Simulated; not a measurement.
# YPd3, PBE with spin-orbit coupling: a self-consistent calculation at fixed positions

Program: an electronic-structure code (development build), plane waves with its own PAW datasets. The cell matches entry 1522384 of the Crystallography Open Database, at 0.977 times its volume per atom.

## Input

Lengths are in Å, energies in eV and positions fractional. Keys for the starting density, mixing and convergence are left out.

```yaml
crystal:
  lattice:
    - [4.03687, 0.0, 0.0]
    - [0.0, 4.03687, 0.0]
    - [0.0, 0.0, 4.03687]
  atoms:
    - { symbol: "Y", position: [0.0, 0.0, 0.0] }
    - { symbol: Pd, position: [0.0, 0.5, 0.5] }
    - { symbol: Pd, position: [0.5, 0.0, 0.5] }
    - { symbol: Pd, position: [0.5, 0.5, 0.0] }
kpoints:
  mp_grid: { grid: [5, 5, 5], shift: [0.0, 0.0, 0.0] }
magnetization:
  noncollinear: true
  spin_orbit: true
scf:
  occupations: { method: fermi_dirac, width: 0.0285 }
hamiltonian:
  pseudopotentials: { kind: paw_fr }
  xc: pbe
basis:
  ecutwfc: 420
```

## Result

- Free energy: -24777.4480 eV per cell, -6194.3620 eV per atom (its zero depends on the PAW datasets)
- Energy extrapolated to zero smearing: -24777.4429 eV per cell
- Valence electrons: 65
- k-points at the start of the run: 10
- Spin: spinor wavefunctions, with every site's spin moment under 0.01 μB

Electrons near each atom are the smooth valence density's integral over a sphere (radii in Å: Y 1.40, Pd 1.40). The spheres may overlap, only waves up to 11 Å⁻¹ are summed, and the values aren't ionic charges.

| Atom | Electrons |
|---|---|
| Y 1 | 9.15 |
| Pd 2 | 17.43 |
| Pd 3 | 17.43 |
| Pd 4 | 17.43 |

Long-wave Fourier components of the smooth valence density, as its integral over the cell times exp(-iG·r), in electrons:

| h k l | d, Å | Re | Im |
|---|---|---|---|
| 0 0 1 | 4.037 | -7.05 | 0.00 |
| 0 1 0 | 4.037 | -7.05 | 0.00 |
| 1 0 0 | 4.037 | -7.05 | 0.00 |
| 0 1 1 | 2.854 | -6.22 | 0.00 |
| 0 1 -1 | 2.854 | -6.22 | 0.00 |
| 1 0 1 | 2.854 | -6.22 | 0.00 |
| 1 0 -1 | 2.854 | -6.22 | 0.00 |
| 1 1 0 | 2.854 | -6.22 | 0.00 |
| 1 -1 0 | 2.854 | -6.22 | 0.00 |
| 1 1 1 | 2.331 | 30.9 | 0.00 |
| 1 1 -1 | 2.331 | 30.9 | 0.00 |
| 1 -1 1 | 2.331 | 30.9 | 0.00 |
| 1 -1 -1 | 2.331 | 30.9 | 0.00 |
| 0 0 2 | 2.018 | 25.3 | 0.00 |

This state isn't known to be the ground state.
